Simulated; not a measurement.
# Be2K2F8Zn, a composed functional: a self-consistent calculation at fixed positions

Program: an electronic-structure code (development build), plane waves with its own PAW datasets. The cell is a crystal's, with a point defect. It was generated, and needn't be a real material.

## Input

Lengths are in Å, energies in eV and positions fractional. Keys for the starting density, mixing and convergence are left out.

```yaml
crystal:
  lattice:
    - [5.346873, -0.037017, 0.081279]
    - [-2.705494, 4.661701, 0.096197]
    - [-2.582306, 1.764164, 6.637298]
  atoms:
    - { symbol: Be, position: [0.403331, 0.589571, 0.220332] }
    - { symbol: Be, position: [0.590803, 0.401448, 0.780875] }
    - { symbol: K, position: [0.206924, 0.788748, 0.622057] }
    - { symbol: K, position: [0.789265, 0.199559, 0.384084] }
    - { symbol: F, position: [0.327064, 0.665595, 0.990211] }
    - { symbol: F, position: [0.663096, 0.328976, 0.008171] }
    - { symbol: Zn, position: [0.004852, 0.003471, 0.99994] }
    - { symbol: F, position: [0.276145, 0.720556, 0.295665] }
    - { symbol: F, position: [0.284276, 0.265022, 0.295523] }
    - { symbol: F, position: [0.741598, 0.7238, 0.294707] }
    - { symbol: F, position: [0.727122, 0.28073, 0.706061] }
    - { symbol: F, position: [0.258159, 0.273356, 0.70927] }
    - { symbol: F, position: [0.725058, 0.737677, 0.713291] }
kpoints:
  mp_grid: { grid: [4, 4, 3], shift: [0.5, 0.0, 0.0] }
magnetization:
  spin_polarized: false
scf:
  occupations: { method: fermi_dirac }
  lower_state_search: "off"
hamiltonian:
  pseudopotentials: { kind: paw }
  xc: { exchange: b88, correlation: pbe }
basis:
  ecutwfc: 420
```

## Result

- Free energy: -13090.3964 eV per cell, -1006.9536 eV per atom (its zero depends on the PAW datasets)
- Energy extrapolated to zero smearing: -13090.3964 eV per cell
- Valence electrons: 90
- k-points at the start of the run: 24
- Spin: not polarised

Electrons near each atom are the smooth valence density's integral over a sphere (radii in Å: Be 1.31, K 1.40, F 0.96, Zn 1.40). The spheres may overlap, only waves up to 11 Å⁻¹ are summed, and the values aren't ionic charges.

| Atom | Electrons |
|---|---|
| Be 1 | 6.72 |
| Be 2 | 6.71 |
| K 3 | 7.89 |
| K 4 | 7.88 |
| F 5 | 6.76 |
| F 6 | 6.77 |
| Zn 7 | 10.30 |
| F 8 | 6.76 |
| F 9 | 6.80 |
| F 10 | 6.74 |
| F 11 | 6.77 |
| F 12 | 6.75 |
| F 13 | 6.78 |

Long-wave Fourier components of the smooth valence density, as its integral over the cell times exp(-iG·r), in electrons:

| h k l | d, Å | Re | Im |
|---|---|---|---|
| 0 0 1 | 6.621 | 2.63 | 0.44 |
| 1 -1 -1 | 4.541 | 0.89 | -0.17 |
| 1 0 0 | 4.538 | 0.14 | -0.38 |
| 0 1 0 | 4.457 | -0.04 | -0.22 |
| 0 1 1 | 4.301 | 5.41 | -0.27 |
| 1 -1 0 | 4.215 | 5.68 | -0.20 |
| 1 0 -1 | 4.087 | 5.48 | -1.03 |
| 1 0 1 | 3.474 | -1.90 | 0.14 |
| 1 -1 -2 | 3.403 | -1.96 | -0.54 |
| 0 0 2 | 3.311 | -9.96 | 1.02 |
| 0 1 -1 | 3.293 | -1.84 | -0.03 |
| 0 1 2 | 3.110 | 11.2 | -0.64 |
| 1 -1 1 | 3.019 | 11.5 | -0.45 |
| 1 0 -2 | 2.926 | 10.5 | 0.19 |

This state isn't known to be the ground state.
